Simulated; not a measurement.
# Ba2Co2Sb2F2, PBEsol +U with spin-orbit coupling: a self-consistent calculation at fixed positions

Program: an electronic-structure code (development build), plane waves with its own PAW datasets. The cell is a known structure type with other elements put in, at an estimated volume. It was generated, and needn't be a real material.

## Input

Lengths are in Å, energies in eV and positions fractional. Keys for the starting density, mixing and convergence are left out.

```yaml
crystal:
  lattice:
    - [4.385205, 0.0, 0.0]
    - [0.0, 4.385205, 0.0]
    - [0.0, 0.0, 9.327371]
  atoms:
    - { symbol: Ba, position: [0.25, 0.25, 0.35865] }
    - { symbol: Ba, position: [0.75, 0.75, 0.64135] }
    - { symbol: Co, position: [0.25, 0.75, 0.0], spin: 3, spin_axis: [0.0, 0.0, 1.0] }
    - { symbol: Co, position: [0.75, 0.25, 0.0], spin: 3, spin_axis: [0.0, 0.0, 1.0] }
    - { symbol: Sb, position: [0.25, 0.25, 0.81486] }
    - { symbol: Sb, position: [0.75, 0.75, 0.18514] }
    - { symbol: F, position: [0.25, 0.75, 0.5] }
    - { symbol: F, position: [0.75, 0.25, 0.5] }
kpoints:
  mp_grid: { grid: [4, 4, 2], shift: [0.0, 0.0, 0.0] }
magnetization:
  noncollinear: true
  spin_orbit: true
scf:
  occupations: { method: fermi_dirac, width: 0.0122 }
hamiltonian:
  pseudopotentials: { kind: paw_fr }
  xc: pbesol
  hubbard:
    projectors: all-electron-ortho-atomic
    sites: [{ species: Co, l: d, u_eff: 3.74 }]
basis:
  ecutwfc: 420
```

## Result

- Free energy: -36345.8257 eV per cell, -4543.2282 eV per atom (its zero depends on the PAW datasets)
- Energy extrapolated to zero smearing: -36345.8246 eV per cell
- Valence electrons: 98
- k-points at the start of the run: 12
- Spin: spinor wavefunctions
- Total spin moment of the cell: about (0.0, 0.0, 4.3) μB

Electrons near each atom are the smooth valence density's integral over a sphere (radii in Å: Ba 1.40, Co 1.39, Sb 1.40, F 0.96). The spheres may overlap, only waves up to 11 Å⁻¹ are summed, and the values aren't ionic charges. The spin moments are the program's own, under a smooth weight round each atom that overlaps its neighbours', so an atom can show some of a neighbour's spin and they needn't add up to the total.

| Atom | Electrons | Spin moment (x, y, z), μB |
|---|---|---|
| Ba 1 | 7.40 | 0.00, 0.00, 0.00 |
| Ba 2 | 7.40 | 0.00, 0.00, 0.00 |
| Co 3 | 16.16 | 0.00, 0.00, 1.91 |
| Co 4 | 16.16 | 0.00, 0.00, 1.91 |
| Sb 5 | 13.15 | 0.00, 0.00, 0.02 |
| Sb 6 | 13.15 | 0.00, 0.00, 0.02 |
| F 7 | 6.71 | 0.00, 0.00, 0.00 |
| F 8 | 6.71 | 0.00, 0.00, 0.00 |

Eigenvalues of the Hubbard occupation matrices (spin and orbital together):

- Co 3 3d: 0.04 0.06 0.90 0.91 0.92 0.96 0.97 0.98 0.99 0.99
- Co 4 3d: 0.04 0.06 0.90 0.91 0.92 0.96 0.97 0.98 0.99 0.99

Long-wave Fourier components of the smooth valence density, as its integral over the cell times exp(-iG·r), in electrons:

| h k l | d, Å | Re | Im |
|---|---|---|---|
| 0 0 1 | 9.327 | 19.2 | 0.00 |
| 0 0 2 | 4.664 | 23.7 | 0.00 |
| 0 1 1 | 3.969 | 11.9 | 0.00 |
| 0 1 -1 | 3.969 | -11.9 | 0.00 |
| 1 0 1 | 3.969 | 11.9 | 0.00 |
| 1 0 -1 | 3.969 | -11.9 | 0.00 |
| 0 1 2 | 3.195 | 21.1 | 0.00 |
| 0 1 -2 | 3.195 | -21.1 | 0.00 |
| 1 0 2 | 3.195 | 21.1 | 0.00 |
| 1 0 -2 | 3.195 | -21.1 | 0.00 |
| 0 0 3 | 3.109 | 3.69 | 0.00 |
| 1 1 0 | 3.101 | 11.1 | 0.00 |
| 1 -1 0 | 3.101 | -11.1 | 0.00 |
| 1 1 1 | 2.942 | 11.2 | 0.00 |

This state isn't known to be the ground state.
